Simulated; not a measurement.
# In10Ti4, r2SCAN +U: a self-consistent calculation at fixed positions

Program: an electronic-structure code (development build), plane waves with its own PAW datasets. The cell is strained, with displaced atoms. It was generated, and needn't be a real material.

## Input

Lengths are in Å, energies in eV and positions fractional. Keys for the starting density, mixing and convergence are left out.

```yaml
crystal:
  lattice:
    - [10.355085, -0.03139, 0.001946]
    - [-0.03139, 9.996906, -0.009126]
    - [0.000583, -0.002735, 2.975849]
  atoms:
    - { symbol: In, position: [0.967472, 0.498462, 0.007098] }
    - { symbol: In, position: [0.497393, 0.024033, 0.932891] }
    - { symbol: Ti, position: [0.182288, 0.679021, 0.475046] }
    - { symbol: Ti, position: [0.296007, 0.144965, 0.467893] }
    - { symbol: Ti, position: [0.834001, 0.28343, 0.548647] }
    - { symbol: Ti, position: [0.679106, 0.830251, 0.521035] }
    - { symbol: In, position: [0.066595, 0.19354, 0.150249] }
    - { symbol: In, position: [0.750586, 0.083214, 0.915308] }
    - { symbol: In, position: [0.93916, 0.782745, 0.921721] }
    - { symbol: In, position: [0.192724, 0.938493, 0.025458] }
    - { symbol: In, position: [0.560776, 0.27736, 0.993904] }
    - { symbol: In, position: [0.312139, 0.417527, 0.142434] }
    - { symbol: In, position: [0.429436, 0.730162, 0.864531] }
    - { symbol: In, position: [0.679787, 0.57423, 0.947553] }
kpoints:
  mp_grid: { grid: [2, 2, 6], shift: [0.5, 0.5, 0.5] }
magnetization:
  spin_polarized: false
scf:
  occupations: { method: gaussian, width: 0.0339 }
  lower_state_search: "off"
hamiltonian:
  pseudopotentials: { kind: paw }
  xc: r2scan
  hubbard: { projectors: atomic, sites: [{ species: Ti, l: d, u_eff: 3.59 }] }
basis:
  ecutwfc: 500
```

## Result

- Free energy: -66119.8905 eV per cell, -4722.8493 eV per atom (its zero depends on the PAW datasets)
- Energy extrapolated to zero smearing: -66119.8902 eV per cell
- Valence electrons: 178
- k-points at the start of the run: 12
- Spin: not polarised

Electrons near each atom are the smooth valence density's integral over a sphere (radii in Å: In 1.40, Ti 1.40). The spheres may overlap, only waves up to 11 Å⁻¹ are summed, and the values aren't ionic charges.

| Atom | Electrons |
|---|---|
| In 1 | 11.55 |
| In 2 | 11.78 |
| Ti 3 | 10.65 |
| Ti 4 | 10.95 |
| Ti 5 | 10.90 |
| Ti 6 | 10.71 |
| In 7 | 11.63 |
| In 8 | 11.84 |
| In 9 | 11.53 |
| In 10 | 11.67 |
| In 11 | 11.63 |
| In 12 | 11.47 |
| In 13 | 11.55 |
| In 14 | 11.49 |

Eigenvalues of the Hubbard occupation matrices (for one spin):

- Ti 3 3d: 0.19 0.23 0.25 0.48 0.75
- Ti 4 3d: 0.19 0.24 0.29 0.58 0.73
- Ti 5 3d: 0.14 0.20 0.28 0.60 0.75
- Ti 6 3d: 0.16 0.23 0.25 0.54 0.73

Long-wave Fourier components of the smooth valence density, as its integral over the cell times exp(-iG·r), in electrons:

| h k l | d, Å | Re | Im |
|---|---|---|---|
| 1 0 0 | 10.355 | -3.38 | 0.54 |
| 0 1 0 | 9.997 | 8.59 | -3.34 |
| 1 -1 0 | 7.214 | -10.6 | -3.76 |
| 1 1 0 | 7.170 | -7.24 | -1.87 |
| 2 0 0 | 5.178 | -9.46 | -3.75 |
| 0 2 0 | 4.998 | -15.5 | -10.6 |
| 2 -1 0 | 4.609 | -11.7 | -10.1 |
| 2 1 0 | 4.586 | 0.76 | -7.71 |
| 1 -2 0 | 4.512 | -1.59 | -3.86 |
| 1 2 0 | 4.491 | -5.70 | -2.49 |
| 2 -2 0 | 3.607 | -1.51 | -7.26 |
| 2 2 0 | 3.585 | -16.4 | 1.05 |
| 3 0 0 | 3.452 | 5.68 | 6.29 |
| 0 3 0 | 3.332 | -6.83 | -7.03 |

This state isn't known to be the ground state.
